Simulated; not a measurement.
# FeNdO2, PBEsol +U: a self-consistent calculation at fixed positions

Program: an electronic-structure code (development build), plane waves with its own PAW datasets. The cell is a known structure type with other elements put in, at an estimated volume. It was generated, and needn't be a real material.

## Input

Lengths are in Å, energies in eV and positions fractional. Keys for the starting density, mixing and convergence are left out.

```yaml
crystal:
  lattice:
    - [1.86303968, 3.22687576, 0.0]
    - [-1.86303968, 3.22687576, 0.0]
    - [-1.86303968, 1.07562154, 5.72470478]
  atoms:
    - { symbol: Fe, position: [0.0, 0.0, 0.0] }
    - { symbol: Nd, position: [0.5, 0.0, 0.5] }
    - { symbol: O, position: [0.108, 0.784, 0.324] }
    - { symbol: O, position: [0.892, 0.216, 0.676] }
kpoints:
  mp_grid: { grid: [6, 6, 3], shift: [0.0, 0.5, 0.5] }
magnetization:
  spin_polarized: true
scf:
  occupations: { method: fermi_dirac }
hamiltonian:
  pseudopotentials: { kind: paw }
  xc: pbesol
  hubbard:
    projectors: all-electron-atomic
    sites:
      - { species: Fe, l: d, u_eff: 3.48 }
      - { species: Nd, l: f, u_eff: 3.29 }
basis:
  ecutwfc: 420
```

## Result

- Free energy: -12807.5515 eV per cell, -3201.8879 eV per atom (its zero depends on the PAW datasets)
- Energy extrapolated to zero smearing: -12807.5442 eV per cell
- Valence electrons: 42
- k-points at the start of the run: 54 (the crystal's symmetry wasn't imposed)
- Spin: collinear
- Total spin moment of the cell: about 0.0 μB

Electrons near each atom are the smooth valence density's integral over a sphere (radii in Å: Fe 1.40, Nd 1.40, O 0.95). The spheres may overlap, only waves up to 11 Å⁻¹ are summed, and the values aren't ionic charges. The spin moments are the program's own, from other spheres that don't overlap.

| Atom | Electrons | Spin moment, μB |
|---|---|---|
| Fe 1 | 15.75 | 2.64 |
| Nd 2 | 11.56 | -2.91 |
| O 3 | 5.72 | 0.04 |
| O 4 | 5.72 | 0.04 |

Long-wave Fourier components of the smooth valence density, as its integral over the cell times exp(-iG·r), in electrons:

| h k l | d, Å | Re | Im |
|---|---|---|---|
| 0 0 1 | 5.725 | -1.61 | 0.00 |
| 0 1 1 | 3.171 | 11.9 | 0.00 |
| 1 0 0 | 3.171 | 11.9 | 0.00 |
| 1 1 0 | 3.171 | 11.9 | 0.00 |
| 0 1 0 | 3.021 | 19.9 | 0.00 |
| 1 0 -1 | 3.021 | 19.9 | 0.00 |
| 1 1 1 | 3.021 | 19.9 | 0.00 |
| 0 0 2 | 2.862 | 12.2 | 0.00 |
| 0 1 2 | 2.580 | 8.31 | 0.00 |
| 1 0 1 | 2.580 | 8.33 | 0.00 |
| 1 1 -1 | 2.580 | 8.33 | 0.00 |
| 0 1 -1 | 2.352 | -2.03 | 0.00 |
| 1 0 -2 | 2.352 | -2.04 | 0.00 |
| 1 1 2 | 2.352 | -2.04 | 0.00 |

This state isn't known to be the ground state. An open f shell has many self-consistent states, and a run often ends in a higher one.
